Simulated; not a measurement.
# K2F6Cu2, HSE06: a self-consistent calculation at fixed positions

Program: an electronic-structure code (development build), plane waves with its own PAW datasets. The cell is strained, with displaced atoms. It was generated, and needn't be a real material.

## Input

Lengths are in Å, energies in eV and positions fractional. Keys for the starting density, mixing and convergence are left out.

```yaml
crystal:
  lattice:
    - [-2.917372, 2.960832, 3.932181]
    - [2.8961, -2.957779, 3.914006]
    - [2.909094, 2.949502, -3.9299]
  atoms:
    - { symbol: K, position: [0.997208, 0.996338, 0.99591] }
    - { symbol: K, position: [0.496434, 0.487835, 0.989573] }
    - { symbol: F, position: [0.732635, 0.226189, 0.961263] }
    - { symbol: F, position: [0.232651, 0.276968, 0.502171] }
    - { symbol: F, position: [0.261482, 0.765075, 0.038469] }
    - { symbol: F, position: [0.775897, 0.72917, 0.498462] }
    - { symbol: Cu, position: [0.500655, 0.003989, 0.504066] }
    - { symbol: Cu, position: [0.999689, 0.505572, 0.502526] }
    - { symbol: F, position: [0.744633, 0.24878, 0.493952] }
    - { symbol: F, position: [0.245645, 0.748327, 0.497138] }
kpoints:
  mp_grid: { grid: [2, 2, 3], shift: [0, 0, 0] }
magnetization:
  spin_polarized: false
scf:
  occupations: { method: gaussian, width: 0.1145 }
hamiltonian:
  pseudopotentials: { kind: paw }
  xc: hse06
basis:
  ecutwfc: 420
```

## Result

The hybrid ran on the mesh above. Its free energy and density were then corrected to a 4×4×4 mesh, by adding the change that a PBE run showed between the two meshes.

- Free energy: -21171.3386 eV per cell, -2117.1339 eV per atom (its zero depends on the PAW datasets)
- Valence electrons: 98
- k-points at the start of the run: 8
- Spin: not polarised

Electrons near each atom are the smooth valence density's integral over a sphere (radii in Å: K 1.40, F 0.96, Cu 1.40). The spheres may overlap, only waves up to 11 Å⁻¹ are summed, and the values aren't ionic charges.

| Atom | Electrons |
|---|---|
| K 1 | 8.56 |
| K 2 | 8.52 |
| F 3 | 6.85 |
| F 4 | 6.83 |
| F 5 | 6.83 |
| F 6 | 6.83 |
| Cu 7 | 18.88 |
| Cu 8 | 19.01 |
| F 9 | 6.72 |
| F 10 | 6.71 |

Long-wave Fourier components of the smooth valence density, as the integral over the cell of the density times exp(-iG·r), in electrons:

| h k l | d, Å | Re | Im |
|---|---|---|---|
| 1 0 0 | 4.723 | 0.54 | 0.00 |
| 0 1 -1 | 4.719 | 0.37 | -0.47 |
| 1 0 -1 | 4.679 | -0.01 | 0.36 |
| 0 1 0 | 4.655 | -0.34 | -0.13 |
| 1 -1 0 | 4.147 | -32.4 | -1.56 |
| 0 0 1 | 4.136 | -32.2 | 0.93 |
| 1 1 -1 | 3.923 | 56.6 | -0.16 |
| 1 -1 1 | 2.955 | 28.2 | 1.12 |
| 1 -1 -1 | 2.903 | 28.1 | 0.78 |
| 2 0 -1 | 2.856 | -8.07 | -1.15 |
| 1 1 -2 | 2.851 | -8.02 | 0.24 |
| 0 2 -1 | 2.844 | -8.09 | 0.58 |
| 1 1 0 | 2.841 | -7.90 | 2.97 |
| 2 -1 0 | 2.502 | 4.69 | -0.25 |

This state isn't known to be the ground state.
